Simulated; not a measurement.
# YB12, a composed functional: a self-consistent calculation at fixed positions

Program: an electronic-structure code (development build), plane waves with its own PAW datasets. The cell matches entry 2310102 of the Crystallography Open Database, at 1.019 times its volume per atom.

## Input

Lengths are in Å, energies in eV and positions fractional. Keys for the starting density, mixing and convergence are left out.

```yaml
crystal:
  lattice:
    - [0.0, 3.773523, 3.773523]
    - [3.773523, 0.0, 3.773523]
    - [3.773523, 3.773523, 0.0]
  atoms:
    - { symbol: "Y", position: [0.0, 0.0, 0.0] }
    - { symbol: B, position: [0.8412, 0.5, 0.5] }
    - { symbol: B, position: [0.8412, 0.5, 0.1588] }
    - { symbol: B, position: [0.5, 0.8412, 0.1588] }
    - { symbol: B, position: [0.5, 0.8412, 0.5] }
    - { symbol: B, position: [0.1588, 0.5, 0.5] }
    - { symbol: B, position: [0.5, 0.1588, 0.5] }
    - { symbol: B, position: [0.5, 0.1588, 0.8412] }
    - { symbol: B, position: [0.1588, 0.5, 0.8412] }
    - { symbol: B, position: [0.1588, 0.8412, 0.5] }
    - { symbol: B, position: [0.5, 0.5, 0.8412] }
    - { symbol: B, position: [0.5, 0.5, 0.1588] }
    - { symbol: B, position: [0.8412, 0.1588, 0.5] }
kpoints:
  mp_grid: { grid: [4, 4, 4], shift: [0.0, 0.0, 0.0] }
magnetization:
  spin_polarized: false
scf:
  occupations: { method: fermi_dirac }
  lower_state_search: "off"
hamiltonian:
  pseudopotentials: { kind: paw }
  xc: { exchange: slater, correlation: lyp }
basis:
  ecutwfc: 420
```

## Result

- Free energy: -5452.0983 eV per cell, -419.3922 eV per atom (its zero depends on the PAW datasets)
- Energy extrapolated to zero smearing: -5452.0480 eV per cell
- Valence electrons: 47
- k-points at the start of the run: 8
- Spin: not polarised

Electrons near each atom are the smooth valence density's integral over a sphere (radii in Å: Y 1.40, B 1.15). The spheres may overlap, only waves up to 11 Å⁻¹ are summed, and the values aren't ionic charges.

| Atom | Electrons |
|---|---|
| Y 1 | 9.06 |
| B 2 | 3.35 |
| B 3 | 3.35 |
| B 4 | 3.35 |
| B 5 | 3.35 |
| B 6 | 3.35 |
| B 7 | 3.35 |
| B 8 | 3.35 |
| B 9 | 3.35 |
| B 10 | 3.35 |
| B 11 | 3.35 |
| B 12 | 3.35 |
| B 13 | 3.35 |

Long-wave Fourier components of the smooth valence density, as its integral over the cell times exp(-iG·r), in electrons:

| h k l | d, Å | Re | Im |
|---|---|---|---|
| 1 1 1 | 4.357 | 1.72 | 0.00 |
| 0 1 0 | 4.357 | 1.72 | 0.00 |
| 1 0 0 | 4.357 | 1.72 | 0.00 |
| 0 0 1 | 4.357 | 1.72 | 0.00 |
| 0 1 1 | 3.773 | 5.87 | 0.00 |
| 1 0 1 | 3.773 | 5.87 | 0.00 |
| 1 1 0 | 3.773 | 5.87 | 0.00 |
| 1 1 2 | 2.668 | 0.88 | 0.00 |
| 1 2 1 | 2.668 | 0.88 | 0.00 |
| 1 -1 0 | 2.668 | 0.88 | 0.00 |
| 2 1 1 | 2.668 | 0.88 | 0.00 |
| 0 1 -1 | 2.668 | 0.88 | 0.00 |
| 1 0 -1 | 2.668 | 0.88 | 0.00 |
| 0 2 1 | 2.276 | 5.86 | 0.00 |

This state isn't known to be the ground state.
